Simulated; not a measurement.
# Br2Li2H12, r2SCAN: a self-consistent calculation at fixed positions

Program: an electronic-structure code (development build), plane waves with its own PAW datasets. The cell is a known structure type with other elements put in, then strained and with its atoms displaced. It was generated, and needn't be a real material.

## Input

Lengths are in Å, energies in eV and positions fractional. Keys for the starting density, mixing and convergence are left out.

```yaml
crystal:
  lattice:
    - [5.186282, -0.024191, -0.000874]
    - [2.562575, 5.696963, 0.002756]
    - [0.85429, 2.660773, 5.623201]
  atoms:
    - { symbol: Br, position: [0.252679, 0.125331, 0.232287] }
    - { symbol: Br, position: [0.738872, 0.881033, 0.762602] }
    - { symbol: Li, position: [0.312208, 0.377059, 0.483085] }
    - { symbol: Li, position: [0.688084, 0.622728, 0.520494] }
    - { symbol: H, position: [0.989441, 0.718441, 0.297713] }
    - { symbol: H, position: [0.014437, 0.283245, 0.705059] }
    - { symbol: H, position: [0.610485, 0.483684, 0.288373] }
    - { symbol: H, position: [0.383864, 0.523104, 0.709332] }
    - { symbol: H, position: [0.978856, 0.861632, 0.317359] }
    - { symbol: H, position: [0.019026, 0.135616, 0.687637] }
    - { symbol: H, position: [0.806808, 0.371162, 0.30306] }
    - { symbol: H, position: [0.189767, 0.63147, 0.697214] }
    - { symbol: H, position: [0.58176, 0.624159, 0.138902] }
    - { symbol: H, position: [0.420409, 0.378037, 0.85748] }
    - { symbol: H, position: [0.965007, 0.777998, 0.127471] }
    - { symbol: H, position: [0.031378, 0.217203, 0.871414] }
kpoints:
  mp_grid: { grid: [4, 4, 3], shift: [0.0, 0.5, 0.0] }
magnetization:
  spin_polarized: false
scf:
  occupations: { method: cold, width: 0.0197 }
  lower_state_search: "off"
hamiltonian:
  pseudopotentials: { kind: paw }
  xc: r2scan
basis:
  ecutwfc: 500
```

## Result

- Free energy: -6178.4897 eV per cell, -386.1556 eV per atom (its zero depends on the PAW datasets)
- Energy extrapolated to zero smearing: -6178.4896 eV per cell
- Valence electrons: 32
- k-points at the start of the run: 24
- Spin: not polarised

Electrons near each atom are the smooth valence density's integral over a sphere (radii in Å: Br 1.40, Li 1.40, H 0.66). The spheres may overlap, only waves up to 11 Å⁻¹ are summed, and the values aren't ionic charges.

| Atom | Electrons |
|---|---|
| Br 1 | 6.02 |
| Br 2 | 6.02 |
| Li 3 | 2.47 |
| Li 4 | 2.47 |
| H 5 | 0.76 |
| H 6 | 0.76 |
| H 7 | 0.77 |
| H 8 | 0.77 |
| H 9 | 0.60 |
| H 10 | 0.58 |
| H 11 | 0.61 |
| H 12 | 0.62 |
| H 13 | 0.63 |
| H 14 | 0.63 |
| H 15 | 0.61 |
| H 16 | 0.63 |

Long-wave Fourier components of the smooth valence density, as its integral over the cell times exp(-iG·r), in electrons:

| h k l | d, Å | Re | Im |
|---|---|---|---|
| 0 0 1 | 5.622 | -3.46 | 0.09 |
| 0 1 0 | 5.158 | 1.45 | -0.07 |
| 0 1 1 | 5.021 | -0.37 | 0.00 |
| 1 0 0 | 4.732 | 0.66 | -0.01 |
| 1 1 0 | 4.460 | -5.61 | -0.01 |
| 1 1 1 | 4.205 | -4.98 | -0.18 |
| 1 0 -1 | 3.724 | 5.69 | 0.11 |
| 1 0 1 | 3.525 | -4.18 | -0.30 |
| 0 1 -1 | 3.181 | 4.74 | -0.17 |
| 0 1 2 | 3.086 | -3.71 | 0.04 |
| 1 1 -1 | 3.053 | 3.83 | -0.10 |
| 1 2 1 | 3.046 | -0.66 | 0.00 |
| 1 -1 -1 | 2.987 | 6.04 | 0.15 |
| 1 -1 0 | 2.959 | 8.79 | 0.14 |

This state isn't known to be the ground state.
